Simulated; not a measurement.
# Bi2Ni2, r2SCAN: a self-consistent calculation at fixed positions

Program: an electronic-structure code (development build), plane waves with its own PAW datasets. The cell is a known structure type with other elements put in, at an estimated volume. It was generated, and needn't be a real material.

## Input

Lengths are in Å, energies in eV and positions fractional. Keys for the starting density, mixing and convergence are left out.

```yaml
crystal:
  lattice:
    - [4.463471, 0.0, 0.0]
    - [-2.231735, 3.865481, 0.0]
    - [0.0, 0.0, 5.58186]
  atoms:
    - { symbol: Bi, position: [0.3333, 0.6667, 0.25] }
    - { symbol: Bi, position: [0.6666, 0.3333, 0.75] }
    - { symbol: Ni, position: [0.0, 0.0, 0.0] }
    - { symbol: Ni, position: [0.0, 0.0, 0.5] }
kpoints:
  mp_grid: { grid: [5, 5, 3], shift: [0.0, 0.0, 0.5] }
magnetization:
  spin_polarized: false
scf:
  occupations: { method: fermi_dirac }
  lower_state_search: "off"
hamiltonian:
  pseudopotentials: { kind: paw }
  xc: r2scan
basis:
  ecutwfc: 500
```

## Result

- Free energy: -36511.6553 eV per cell, -9127.9138 eV per atom (its zero depends on the PAW datasets)
- Energy extrapolated to zero smearing: -36511.6125 eV per cell
- Valence electrons: 66
- k-points at the start of the run: 18
- Spin: not polarised

Electrons near each atom are the smooth valence density's integral over a sphere (radii in Å: Bi 1.40, Ni 1.38). The spheres may overlap, only waves up to 11 Å⁻¹ are summed, and the values aren't ionic charges.

| Atom | Electrons |
|---|---|
| Bi 1 | 12.72 |
| Bi 2 | 12.72 |
| Ni 3 | 17.32 |
| Ni 4 | 17.32 |

Long-wave Fourier components of the smooth valence density, as its integral over the cell times exp(-iG·r), in electrons:

| h k l | d, Å | Re | Im |
|---|---|---|---|
| 0 1 0 | 3.865 | 20.3 | 0.00 |
| 1 -1 0 | 3.865 | 20.3 | 0.00 |
| 1 0 0 | 3.865 | 20.3 | 0.00 |
| 0 1 1 | 3.178 | 14.4 | 0.00 |
| 0 1 -1 | 3.178 | -14.4 | 0.00 |
| 1 -1 1 | 3.178 | 14.4 | 0.00 |
| 1 -1 -1 | 3.178 | -14.4 | 0.00 |
| 1 0 1 | 3.178 | -14.4 | 0.00 |
| 1 0 -1 | 3.178 | 14.4 | 0.00 |
| 0 0 2 | 2.791 | 11.7 | 0.00 |
| 0 1 2 | 2.263 | 28.5 | 0.00 |
| 0 1 -2 | 2.263 | 28.5 | 0.00 |
| 1 -1 2 | 2.263 | 28.5 | 0.00 |
| 1 -1 -2 | 2.263 | 28.5 | 0.00 |

This state isn't known to be the ground state.
